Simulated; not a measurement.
# Cu4Mn4P4, r2SCAN: a self-consistent calculation at fixed positions

Program: an electronic-structure code (development build), plane waves with its own PAW datasets. The cell is a known structure type with other elements put in, at an estimated volume. It was generated, and needn't be a real material.

## Input

Lengths are in Å, energies in eV and positions fractional. Keys for the starting density, mixing and convergence are left out.

```yaml
crystal:
  lattice:
    - [6.110689, 0.0, 0.0]
    - [0.0, 3.600446, 0.0]
    - [0.0, 0.0, 6.911131]
  atoms:
    - { symbol: Cu, position: [0.14249, 0.25, 0.43558] }
    - { symbol: Cu, position: [0.35751, 0.75, 0.93558] }
    - { symbol: Cu, position: [0.64249, 0.25, 0.06442] }
    - { symbol: Cu, position: [0.85751, 0.75, 0.56442] }
    - { symbol: Mn, position: [0.02777, 0.25, 0.83118] }
    - { symbol: Mn, position: [0.47223, 0.75, 0.33118] }
    - { symbol: Mn, position: [0.52777, 0.25, 0.66882] }
    - { symbol: Mn, position: [0.97223, 0.75, 0.16882] }
    - { symbol: P, position: [0.76751, 0.25, 0.37393] }
    - { symbol: P, position: [0.73249, 0.75, 0.87393] }
    - { symbol: P, position: [0.26751, 0.25, 0.12607] }
    - { symbol: P, position: [0.23249, 0.75, 0.62607] }
kpoints:
  mp_grid: { grid: [3, 5, 3], shift: [0.5, 0.5, 0.0] }
magnetization:
  spin_polarized: false
scf:
  occupations: { method: fermi_dirac }
  lower_state_search: "off"
hamiltonian:
  pseudopotentials: { kind: paw }
  xc: r2scan
basis:
  ecutwfc: 500
```

## Result

- Free energy: -45174.8135 eV per cell, -3764.5678 eV per atom (its zero depends on the PAW datasets)
- Energy extrapolated to zero smearing: -45174.5488 eV per cell
- Valence electrons: 156
- k-points at the start of the run: 12
- Spin: not polarised

Electrons near each atom are the smooth valence density's integral over a sphere (radii in Å: Cu 1.40, Mn 1.40, P 1.39). The spheres may overlap, only waves up to 11 Å⁻¹ are summed, and the values aren't ionic charges.

| Atom | Electrons |
|---|---|
| Cu 1 | 19.16 |
| Cu 2 | 19.16 |
| Cu 3 | 19.16 |
| Cu 4 | 19.16 |
| Mn 5 | 14.43 |
| Mn 6 | 14.43 |
| Mn 7 | 14.43 |
| Mn 8 | 14.43 |
| P 9 | 4.99 |
| P 10 | 4.99 |
| P 11 | 4.99 |
| P 12 | 4.99 |

Long-wave Fourier components of the smooth valence density, as its integral over the cell times exp(-iG·r), in electrons:

| h k l | d, Å | Re | Im |
|---|---|---|---|
| 1 0 1 | 4.578 | -15.1 | 0.00 |
| 1 0 -1 | 4.578 | -15.1 | 0.00 |
| 0 0 2 | 3.456 | 18.9 | 0.00 |
| 0 1 1 | 3.193 | 8.47 | 0.00 |
| 0 1 -1 | 3.193 | -8.47 | 0.00 |
| 2 0 0 | 3.055 | 19.7 | 0.00 |
| 1 0 2 | 3.008 | 32.1 | 0.00 |
| 1 0 -2 | 3.008 | -32.1 | 0.00 |
| 1 1 1 | 2.830 | 33.0 | 0.00 |
| 1 1 -1 | 2.830 | 33.0 | 0.00 |
| 1 -1 1 | 2.830 | -33.0 | 0.00 |
| 1 -1 -1 | 2.830 | -33.0 | 0.00 |
| 2 0 1 | 2.794 | -8.83 | 0.00 |
| 2 0 -1 | 2.794 | 8.83 | 0.00 |

This state isn't known to be the ground state.
